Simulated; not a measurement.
# Ca6O8Mo3, a composed functional: a self-consistent calculation at fixed positions

Program: an electronic-structure code (development build), plane waves with its own PAW datasets. The system is an isolated atom, molecule or cluster in a periodic box.

## Input

Lengths are in Å, energies in eV and positions fractional. Keys for the starting density, mixing and convergence are left out.

```yaml
crystal:
  lattice:
    - [13.644236, 0.0, 0.0]
    - [0.0, 12.980997, 0.0]
    - [0.0, 0.0, 13.661331]
  atoms:
    - { symbol: Ca, position: [0.384533895, 0.376232876, 0.344799183] }
    - { symbol: O, position: [0.422789778, 0.366433287, 0.513269893] }
    - { symbol: Ca, position: [0.388179411, 0.639494, 0.275455872] }
    - { symbol: Mo, position: [0.494518249, 0.554543343, 0.508873328], spin: 2 }
    - { symbol: O, position: [0.468333852, 0.527722971, 0.395862972] }
    - { symbol: O, position: [0.3786916, 0.71471555, 0.440412134] }
    - { symbol: O, position: [0.5623574, 0.690545558, 0.498375782] }
    - { symbol: O, position: [0.385292415, 0.572840581, 0.588996962] }
    - { symbol: Ca, position: [0.271416937, 0.421786267, 0.574401069] }
    - { symbol: Ca, position: [0.719927681, 0.417581123, 0.497842653] }
    - { symbol: Mo, position: [0.608733934, 0.500843002, 0.271077292], spin: 2 }
    - { symbol: O, position: [0.648451797, 0.531015048, 0.380420763] }
    - { symbol: Mo, position: [0.498691704, 0.28528445, 0.568988783], spin: 2 }
    - { symbol: Ca, position: [0.728583063, 0.675918598, 0.432868289] }
    - { symbol: O, position: [0.574967532, 0.474507721, 0.554087892] }
    - { symbol: O, position: [0.539097618, 0.628479458, 0.684888] }
    - { symbol: Ca, position: [0.616276389, 0.47179166, 0.728922708] }
kpoints:
  mp_grid: { grid: [1, 1, 1], shift: [0.0, 0.0, 0.0] }
magnetization:
  spin_polarized: true
scf:
  occupations: { method: cold, width: 0.0797 }
hamiltonian:
  pseudopotentials: { kind: paw }
  xc: { exchange: r2scan, correlation: pbesol }
basis:
  ecutwfc: 500
```

## Result

- Free energy: -30417.6633 eV per cell, -1789.2743 eV per atom (its zero depends on the PAW datasets)
- Energy extrapolated to zero smearing: -30417.6633 eV per cell
- Valence electrons: 150
- k-points at the start of the run: 1
- Spin: collinear
- Total spin moment of the cell: about 6.0 μB

Electrons near each atom are the smooth valence density's integral over a sphere (radii in Å: Ca 1.40, O 0.95, Mo 1.40). The spheres may overlap, only waves up to 11 Å⁻¹ are summed, and the values aren't ionic charges. The spin moments are the program's own, from other spheres that don't overlap.

| Atom | Electrons | Spin moment, μB |
|---|---|---|
| Ca 1 | 8.34 | 0.02 |
| O 2 | 5.97 | 0.02 |
| Ca 3 | 8.30 | -0.01 |
| Mo 4 | 14.71 | 0.02 |
| O 5 | 6.03 | 0.02 |
| O 6 | 5.35 | -0.91 |
| O 7 | 5.57 | -0.06 |
| O 8 | 5.65 | -0.02 |
| Ca 9 | 8.31 | 0.04 |
| Ca 10 | 8.38 | 0.02 |
| Mo 11 | 13.24 | 1.03 |
| O 12 | 6.00 | 0.02 |
| Mo 13 | 13.14 | 1.14 |
| Ca 14 | 8.34 | 0.05 |
| O 15 | 6.03 | 0.02 |
| O 16 | 5.36 | -0.88 |
| Ca 17 | 8.32 | -0.01 |

Long-wave Fourier components of the smooth valence density, as its integral over the cell times exp(-iG·r), in electrons:

| h k l | d, Å | Re | Im |
|---|---|---|---|
| 0 0 1 | 13.661 | -102 | -13.2 |
| 1 0 0 | 13.644 | -104 | 10.3 |
| 0 1 0 | 12.981 | -107 | 5.01 |
| 1 0 1 | 9.654 | 69.6 | 3.17 |
| 1 0 -1 | 9.654 | 68.7 | -11.1 |
| 0 1 1 | 9.410 | 80.9 | 10.4 |
| 0 1 -1 | 9.410 | 56.6 | -11.6 |
| 1 1 0 | 9.405 | 66.7 | -14.7 |
| 1 -1 0 | 9.405 | 78.9 | -8.13 |
| 1 1 1 | 7.747 | -47.4 | -4.20 |
| 1 1 -1 | 7.747 | -29.4 | 10.7 |
| 1 -1 1 | 7.747 | -48.6 | -4.56 |
| 1 -1 -1 | 7.747 | -56.2 | 12.1 |
| 0 0 2 | 6.831 | 28.5 | 1.51 |

This state isn't known to be the ground state.
